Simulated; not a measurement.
# Ta2Se4Sn2, a composed functional: a self-consistent calculation at fixed positions

Program: an electronic-structure code (development build), plane waves with its own PAW datasets. The cell is a known structure type with other elements put in, at an estimated volume. It was generated, and needn't be a real material.

## Input

Lengths are in Å, energies in eV and positions fractional. Keys for the starting density, mixing and convergence are left out.

```yaml
crystal:
  lattice:
    - [1.7257, 2.988996, 0.0]
    - [-1.7257, 2.988996, 0.0]
    - [0.0, 0.0, 18.202932]
  atoms:
    - { symbol: Ta, position: [0.3333, 0.3334, 0.25] }
    - { symbol: Ta, position: [0.6666, 0.6667, 0.75] }
    - { symbol: Se, position: [0.0, 0.0, 0.1606] }
    - { symbol: Se, position: [0.0, 0.0, 0.6606] }
    - { symbol: Se, position: [0.0, 0.0, 0.3394] }
    - { symbol: Se, position: [0.0, 0.0, 0.8394] }
    - { symbol: Sn, position: [0.0, 0.0, 0.0] }
    - { symbol: Sn, position: [0.0, 0.0, 0.5] }
kpoints:
  mp_grid: { grid: [4, 4, 1], shift: [0, 0, 0] }
magnetization:
  spin_polarized: false
scf:
  occupations: { method: fermi_dirac, width: 0.015 }
hamiltonian:
  pseudopotentials: { kind: paw }
  xc:
    exchange: pbe
    correlation: pbe
    exx: { coeff: 0.24, omega: 0.178 }
basis:
  ecutwfc: 420
```

## Result

The hybrid ran on the mesh above. Its free energy and density were then corrected to a 6×6×1 mesh, by adding the change that a PBE run showed between the two meshes.

- Free energy: -53809.1485 eV per cell, -6726.1436 eV per atom (its zero depends on the PAW datasets)
- Valence electrons: 118
- k-points at the start of the run: 7
- Spin: not polarised

Electrons near each atom are the smooth valence density's integral over a sphere (radii in Å: Ta 1.40, Se 1.40, Sn 1.40). The spheres may overlap, only waves up to 11 Å⁻¹ are summed, and the values aren't ionic charges.

| Atom | Electrons |
|---|---|
| Ta 1 | 11.30 |
| Ta 2 | 11.30 |
| Se 3 | 15.24 |
| Se 4 | 15.24 |
| Se 5 | 15.24 |
| Se 6 | 15.24 |
| Sn 7 | 12.01 |
| Sn 8 | 12.01 |

Long-wave Fourier components of the smooth valence density, as the integral over the cell of the density times exp(-iG·r), in electrons:

| h k l | d, Å | Re | Im |
|---|---|---|---|
| 0 0 2 | 9.101 | -24.3 | 0.00 |
| 0 0 4 | 4.551 | 6.70 | 0.00 |
| 0 0 6 | 3.034 | 46.2 | 0.00 |
| 0 1 0 | 2.989 | 53.0 | 0.00 |
| 1 0 0 | 2.989 | 53.0 | 0.00 |
| 1 1 0 | 2.989 | 53.0 | 0.00 |
| 0 1 1 | 2.950 | -11.0 | 0.00 |
| 0 1 -1 | 2.950 | 11.0 | 0.00 |
| 1 0 1 | 2.950 | -11.0 | 0.00 |
| 1 0 -1 | 2.950 | 11.0 | 0.00 |
| 1 1 1 | 2.950 | 11.0 | 0.00 |
| 1 1 -1 | 2.950 | -11.0 | 0.00 |
| 0 1 2 | 2.840 | 3.33 | 0.00 |
| 0 1 -2 | 2.840 | 3.33 | 0.00 |

This state isn't known to be the ground state.
